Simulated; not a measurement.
# Cs2Ag2Br2S4, a composed functional: a self-consistent calculation at fixed positions

Program: an electronic-structure code (development build), plane waves with its own PAW datasets. The cell is a known structure type with other elements put in, at an estimated volume. It was generated, and needn't be a real material.

## Input

Lengths are in Å, energies in eV and positions fractional. Keys for the starting density, mixing and convergence are left out.

```yaml
crystal:
  lattice:
    - [0.0, 4.19059, 0.0]
    - [6.777329, -2.095295, 0.0]
    - [0.186937, 0.0, -10.008878]
  atoms:
    - { symbol: Cs, position: [0.28313, 0.56626, 0.30409] }
    - { symbol: Cs, position: [0.71687, 0.43374, 0.69591] }
    - { symbol: Ag, position: [0.0, 0.0, 0.5] }
    - { symbol: Ag, position: [0.0, 0.0, 0.0] }
    - { symbol: Br, position: [0.63792, 0.27584, 0.0724] }
    - { symbol: Br, position: [0.36208, 0.72416, 0.9276] }
    - { symbol: S, position: [0.9196, 0.8392, 0.2559] }
    - { symbol: S, position: [0.0804, 0.1608, 0.7441] }
    - { symbol: S, position: [0.3567, 0.7134, 0.5534] }
    - { symbol: S, position: [0.6433, 0.2866, 0.4466] }
kpoints:
  mp_grid: { grid: [5, 3, 2], shift: [0.5, 0.5, 0.0] }
magnetization:
  spin_polarized: false
scf:
  occupations: { method: fermi_dirac }
  lower_state_search: "off"
hamiltonian:
  pseudopotentials: { kind: paw }
  xc: { exchange: rpbe, correlation: lyp }
basis:
  ecutwfc: 420
```

## Result

- Free energy: -35745.0813 eV per cell, -3574.5081 eV per atom (its zero depends on the PAW datasets)
- Energy extrapolated to zero smearing: -35744.8052 eV per cell
- Valence electrons: 94
- k-points at the start of the run: 16
- Spin: not polarised

Electrons near each atom are the smooth valence density's integral over a sphere (radii in Å: Cs 1.40, Ag 1.40, Br 1.40, S 1.32). The spheres may overlap, only waves up to 11 Å⁻¹ are summed, and the values aren't ionic charges.

| Atom | Electrons |
|---|---|
| Cs 1 | 6.80 |
| Cs 2 | 6.80 |
| Ag 3 | 17.77 |
| Ag 4 | 17.77 |
| Br 5 | 5.98 |
| Br 6 | 5.98 |
| S 7 | 5.12 |
| S 8 | 5.12 |
| S 9 | 5.11 |
| S 10 | 5.11 |

Long-wave Fourier components of the smooth valence density, as its integral over the cell times exp(-iG·r), in electrons:

| h k l | d, Å | Re | Im |
|---|---|---|---|
| 0 0 1 | 10.009 | -4.60 | 0.00 |
| 0 1 0 | 6.776 | 22.9 | 0.00 |
| 0 1 1 | 5.660 | 9.21 | 0.00 |
| 0 1 -1 | 5.563 | -0.91 | 0.00 |
| 0 0 2 | 5.004 | 27.5 | 0.00 |
| 0 1 2 | 4.062 | 25.2 | 0.00 |
| 1 0 0 | 4.004 | 24.0 | 0.00 |
| 1 -1 0 | 4.004 | 24.0 | 0.00 |
| 0 1 -2 | 3.990 | 34.9 | 0.00 |
| 1 0 1 | 3.724 | -0.15 | 0.00 |
| 1 -1 -1 | 3.724 | -0.15 | 0.00 |
| 1 0 -1 | 3.710 | -0.09 | 0.00 |
| 1 -1 1 | 3.710 | -0.09 | 0.00 |
| 0 2 0 | 3.388 | 17.3 | 0.00 |

This state isn't known to be the ground state.
